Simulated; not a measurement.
# Os4Lu2, PBE with spin-orbit coupling: a self-consistent calculation at fixed positions

Program: an electronic-structure code (development build), plane waves with its own PAW datasets. The cell is a known structure type with other elements put in, then strained and with its atoms displaced. It was generated, and needn't be a real material.

## Input

Lengths are in Å, energies in eV and positions fractional. Keys for the starting density, mixing and convergence are left out.

```yaml
crystal:
  lattice:
    - [0.185803, 3.801641, 3.764138]
    - [3.828283, 0.091869, 3.858072]
    - [3.765382, 3.832673, 0.15477]
  atoms:
    - { symbol: Os, position: [0.64701, 0.63157, 0.635646], spin: 2, spin_axis: [0.70053, 0.71305, 0.02879] }
    - { symbol: Os, position: [0.166039, 0.651034, 0.66315], spin: 2, spin_axis: [0.70053, 0.71305, 0.02879] }
    - { symbol: Os, position: [0.63623, 0.627435, 0.165465], spin: 2, spin_axis: [0.70053, 0.71305, 0.02879] }
    - { symbol: Os, position: [0.710705, 0.062471, 0.610434], spin: 2, spin_axis: [0.70053, 0.71305, 0.02879] }
    - { symbol: Lu, position: [0.025358, 0.994155, 0.00885] }
    - { symbol: Lu, position: [0.289766, 0.312105, 0.163169] }
kpoints:
  mp_grid: { grid: [4, 4, 4], shift: [0.0, 0.5, 0.5] }
magnetization:
  noncollinear: true
  spin_orbit: true
scf:
  occupations: { method: methfessel_paxton, width: 0.1483 }
hamiltonian:
  pseudopotentials: { kind: paw_fr }
  xc: pbe
basis:
  ecutwfc: 420
```

## Result

- Free energy: -75154.2071 eV per cell, -12525.7012 eV per atom (its zero depends on the PAW datasets)
- Energy extrapolated to zero smearing: -75154.2055 eV per cell
- Valence electrons: 114
- k-points at the start of the run: 64
- Spin: spinor wavefunctions, with every site's spin moment under 0.01 μB

Electrons near each atom are the smooth valence density's integral over a sphere (radii in Å: Os 1.40, Lu 1.40). The spheres may overlap, only waves up to 11 Å⁻¹ are summed, and the values aren't ionic charges.

| Atom | Electrons |
|---|---|
| Os 1 | 15.20 |
| Os 2 | 15.47 |
| Os 3 | 15.12 |
| Os 4 | 15.23 |
| Lu 5 | 23.09 |
| Lu 6 | 23.25 |

Long-wave Fourier components of the smooth valence density, as the integral over the cell of the density times exp(-iG·r), in electrons:

| h k l | d, Å | Re | Im |
|---|---|---|---|
| 1 1 1 | 4.481 | 0.50 | 8.28 |
| 0 1 0 | 4.338 | 0.17 | 4.54 |
| 0 0 1 | 4.238 | 13.7 | -1.98 |
| 1 0 0 | 4.191 | 3.14 | -3.19 |
| 1 0 1 | 3.769 | 2.18 | -10.4 |
| 1 1 0 | 3.727 | 6.86 | 8.30 |
| 0 1 1 | 3.696 | -7.46 | -4.04 |
| 1 2 1 | 2.716 | 27.9 | -19.1 |
| 1 1 2 | 2.683 | 28.6 | 4.35 |
| 2 1 1 | 2.670 | 31.7 | -8.93 |
| 0 1 -1 | 2.631 | 25.6 | -14.8 |
| 1 -1 0 | 2.598 | 33.9 | 4.96 |
| 1 0 -1 | 2.542 | 24.6 | -18.7 |
| 2 1 2 | 2.311 | 14.9 | -31.9 |

This state isn't known to be the ground state.
